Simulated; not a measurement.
# Al2C2Mg, a composed functional: a self-consistent calculation at fixed positions

Program: an electronic-structure code (development build), plane waves with its own PAW datasets. The cell is strained, with displaced atoms. It was generated, and needn't be a real material.

## Input

Lengths are in Å, energies in eV and positions fractional. Keys for the starting density, mixing and convergence are left out.

```yaml
crystal:
  lattice:
    - [3.48473, -0.013986, -0.034772]
    - [-1.754478, 2.972865, 0.009227]
    - [-0.059896, -0.016228, 5.942645]
  atoms:
    - { symbol: Al, position: [0.328549, 0.660738, 0.378654] }
    - { symbol: Al, position: [0.630861, 0.306954, 0.614183] }
    - { symbol: C, position: [0.328137, 0.687481, 0.730242] }
    - { symbol: C, position: [0.696071, 0.356439, 0.240306] }
    - { symbol: Mg, position: [0.021166, 0.041657, 0.001927] }
kpoints:
  mp_grid: { grid: [6, 6, 3], shift: [0.5, 0.5, 0.5] }
magnetization:
  spin_polarized: false
scf:
  occupations: { method: fermi_dirac }
  lower_state_search: "off"
hamiltonian:
  pseudopotentials: { kind: paw }
  xc: { exchange: r2scan, correlation: pbe }
basis:
  ecutwfc: 500
```

## Result

- Free energy: -3510.8266 eV per cell, -702.1653 eV per atom (its zero depends on the PAW datasets)
- Energy extrapolated to zero smearing: -3510.8266 eV per cell
- Valence electrons: 24
- k-points at the start of the run: 54
- Spin: not polarised

Electrons near each atom are the smooth valence density's integral over a sphere (radii in Å: Al 1.40, C 1.06, Mg 1.40). The spheres may overlap, only waves up to 11 Å⁻¹ are summed, and the values aren't ionic charges.

| Atom | Electrons |
|---|---|
| Al 1 | 2.81 |
| Al 2 | 2.82 |
| C 3 | 3.86 |
| C 4 | 3.80 |
| Mg 5 | 8.91 |

Long-wave Fourier components of the smooth valence density, as its integral over the cell times exp(-iG·r), in electrons:

| h k l | d, Å | Re | Im |
|---|---|---|---|
| 0 0 1 | 5.942 | 5.75 | -0.21 |
| 1 -1 0 | 3.015 | 3.55 | 0.73 |
| 1 0 0 | 2.994 | 4.38 | -0.86 |
| 0 0 2 | 2.971 | 2.25 | -1.11 |
| 0 1 0 | 2.966 | 3.89 | -1.49 |
| 1 -1 -1 | 2.705 | 10.3 | 0.85 |
| 1 0 -1 | 2.695 | 3.37 | -0.07 |
| 1 -1 1 | 2.673 | 3.81 | 0.27 |
| 0 1 -1 | 2.659 | 10.1 | -2.56 |
| 1 0 1 | 2.652 | 10.6 | -0.94 |
| 0 1 1 | 2.648 | 3.31 | -1.62 |
| 1 -1 -2 | 2.132 | 7.22 | 0.71 |
| 1 0 -2 | 2.130 | 7.22 | -0.99 |
| 0 1 -2 | 2.105 | 6.70 | -1.75 |

This state isn't known to be the ground state.
